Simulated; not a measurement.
# Fe2LuCo2, LDA: a self-consistent calculation at fixed positions

Program: an electronic-structure code (development build), plane waves with its own PAW datasets. The cell is a known structure type with other elements put in, then strained and with its atoms displaced. It was generated, and needn't be a real material.

## Input

Lengths are in Å, energies in eV and positions fractional. Keys for the starting density, mixing and convergence are left out.

```yaml
crystal:
  lattice:
    - [0.004961, 3.677147, -0.058422]
    - [3.806719, 0.004961, 0.050759]
    - [1.836543, 1.920813, -5.206491]
  atoms:
    - { symbol: Fe, position: [0.347484, 0.386269, 0.257047] }
    - { symbol: Fe, position: [0.657292, 0.658986, 0.756941] }
    - { symbol: Lu, position: [0.993316, 0.008871, 0.001478] }
    - { symbol: Co, position: [0.780054, 0.286671, 0.494539] }
    - { symbol: Co, position: [0.305909, 0.71074, 0.488418] }
kpoints:
  mp_grid: { grid: [5, 5, 4], shift: [0.5, 0.5, 0.5] }
magnetization:
  spin_polarized: false
scf:
  occupations: { method: gaussian, width: 0.0367 }
  lower_state_search: "off"
hamiltonian:
  pseudopotentials: { kind: paw }
  xc: lda
basis:
  ecutwfc: 420
```

## Result

- Free energy: -33456.8295 eV per cell, -6691.3659 eV per atom (its zero depends on the PAW datasets)
- Energy extrapolated to zero smearing: -33456.8256 eV per cell
- Valence electrons: 91
- k-points at the start of the run: 50
- Spin: not polarised

Electrons near each atom are the smooth valence density's integral over a sphere (radii in Å: Fe 1.40, Lu 1.40, Co 1.39). The spheres may overlap, only waves up to 11 Å⁻¹ are summed, and the values aren't ionic charges.

| Atom | Electrons |
|---|---|
| Fe 1 | 16.41 |
| Fe 2 | 15.92 |
| Lu 3 | 22.92 |
| Co 4 | 17.22 |
| Co 5 | 17.15 |

Long-wave Fourier components of the smooth valence density, as its integral over the cell times exp(-iG·r), in electrons:

| h k l | d, Å | Re | Im |
|---|---|---|---|
| 0 0 1 | 5.199 | -8.83 | -1.82 |
| 0 1 0 | 3.605 | -3.90 | 1.25 |
| 0 1 1 | 3.543 | 7.12 | 2.71 |
| 1 0 1 | 3.500 | -0.21 | 1.46 |
| 1 0 0 | 3.432 | 2.52 | 1.58 |
| 1 1 1 | 2.648 | 13.3 | 0.33 |
| 1 -1 0 | 2.640 | 15.1 | 10.4 |
| 0 0 2 | 2.600 | 17.9 | 4.05 |
| 0 1 -1 | 2.597 | 36.4 | -2.49 |
| 1 0 2 | 2.562 | 26.1 | -0.70 |
| 0 1 2 | 2.529 | 22.2 | -4.91 |
| 1 0 -1 | 2.483 | 33.9 | 0.53 |
| 1 -1 1 | 2.394 | 37.4 | -3.16 |
| 1 1 2 | 2.364 | 40.4 | -4.96 |

This state isn't known to be the ground state.
